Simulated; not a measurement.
# Mn4P4, PBE with spin-orbit coupling: a self-consistent calculation at fixed positions

Program: an electronic-structure code (development build), plane waves with its own PAW datasets. The cell is a known structure type with other elements put in, at an estimated volume. It was generated, and needn't be a real material.

## Input

Lengths are in Å, energies in eV and positions fractional. Keys for the starting density, mixing and convergence are left out.

```yaml
crystal:
  lattice:
    - [6.03338133, 0.0, 0.0]
    - [0.0, 5.45035756, 0.0]
    - [0.0, 0.0, 3.17920589]
  atoms:
    - { symbol: Mn, position: [0.16, 0.0, 0.25], spin: 4.5, spin_axis: [-0.4022, -0.57358, -0.71361] }
    - { symbol: Mn, position: [0.84, 0.0, 0.75], spin: 4.5, spin_axis: [-0.4022, -0.57358, -0.71361] }
    - { symbol: Mn, position: [0.66, 0.5, 0.75], spin: 4.5, spin_axis: [-0.4022, -0.57358, -0.71361] }
    - { symbol: Mn, position: [0.34, 0.5, 0.25], spin: 4.5, spin_axis: [-0.4022, -0.57358, -0.71361] }
    - { symbol: P, position: [0.63, 0.2, 0.25] }
    - { symbol: P, position: [0.37, 0.8, 0.75] }
    - { symbol: P, position: [0.13, 0.3, 0.75] }
    - { symbol: P, position: [0.87, 0.7, 0.25] }
kpoints:
  mp_grid: { grid: [3, 4, 6], shift: [0.5, 0.5, 0.0] }
magnetization:
  noncollinear: true
  spin_orbit: true
scf:
  occupations: { method: fermi_dirac }
hamiltonian:
  pseudopotentials: { kind: paw_fr }
  xc: pbe
total_charge: 2
basis:
  ecutwfc: 420
```

## Result

- Free energy: -18649.3980 eV per cell, -2331.1747 eV per atom (its zero depends on the PAW datasets)
- Energy extrapolated to zero smearing: -18649.2997 eV per cell
- Valence electrons: 78
- k-points at the start of the run: 36
- Spin: spinor wavefunctions
- Total spin moment of the cell: about (-0.6, -6.6, -0.1) μB

Electrons near each atom are the smooth valence density's integral over a sphere (radii in Å: Mn 1.40, P 1.39). The spheres may overlap, only waves up to 11 Å⁻¹ are summed, and the values aren't ionic charges. The spin moments are the program's own, under a smooth weight round each atom that overlaps its neighbours', so an atom can show some of a neighbour's spin and they needn't add up to the total.

| Atom | Electrons | Spin moment (x, y, z), μB |
|---|---|---|
| Mn 1 | 14.94 | -0.12, -1.68, -0.02 |
| Mn 2 | 14.94 | -0.12, -1.68, -0.02 |
| Mn 3 | 14.94 | -0.18, -1.67, -0.02 |
| Mn 4 | 14.94 | -0.18, -1.67, -0.02 |
| P 5 | 4.68 | 0.00, 0.04, 0.00 |
| P 6 | 4.68 | 0.00, 0.04, 0.00 |
| P 7 | 4.68 | 0.00, 0.04, 0.00 |
| P 8 | 4.68 | 0.00, 0.04, 0.00 |

Long-wave Fourier components of the smooth valence density, as its integral over the cell times exp(-iG·r), in electrons:

| h k l | d, Å | Re | Im |
|---|---|---|---|
| 1 1 0 | 4.044 | 23.5 | 0.00 |
| 1 -1 0 | 4.044 | 23.5 | 0.00 |
| 2 0 0 | 3.017 | -18.1 | 0.00 |
| 1 0 1 | 2.813 | -29.3 | 0.00 |
| 1 0 -1 | 2.813 | 29.3 | 0.00 |
| 0 2 0 | 2.725 | 34.4 | 0.00 |
| 2 1 0 | 2.639 | -4.68 | 0.00 |
| 2 -1 0 | 2.639 | 4.68 | 0.00 |
| 1 1 1 | 2.499 | 2.63 | 0.00 |
| 1 1 -1 | 2.499 | -2.63 | 0.00 |
| 1 -1 1 | 2.499 | -2.63 | 0.00 |
| 1 -1 -1 | 2.499 | 2.63 | 0.00 |
| 1 2 0 | 2.484 | 1.71 | 0.00 |
| 1 -2 0 | 2.484 | -1.71 | 0.00 |

This state isn't known to be the ground state.
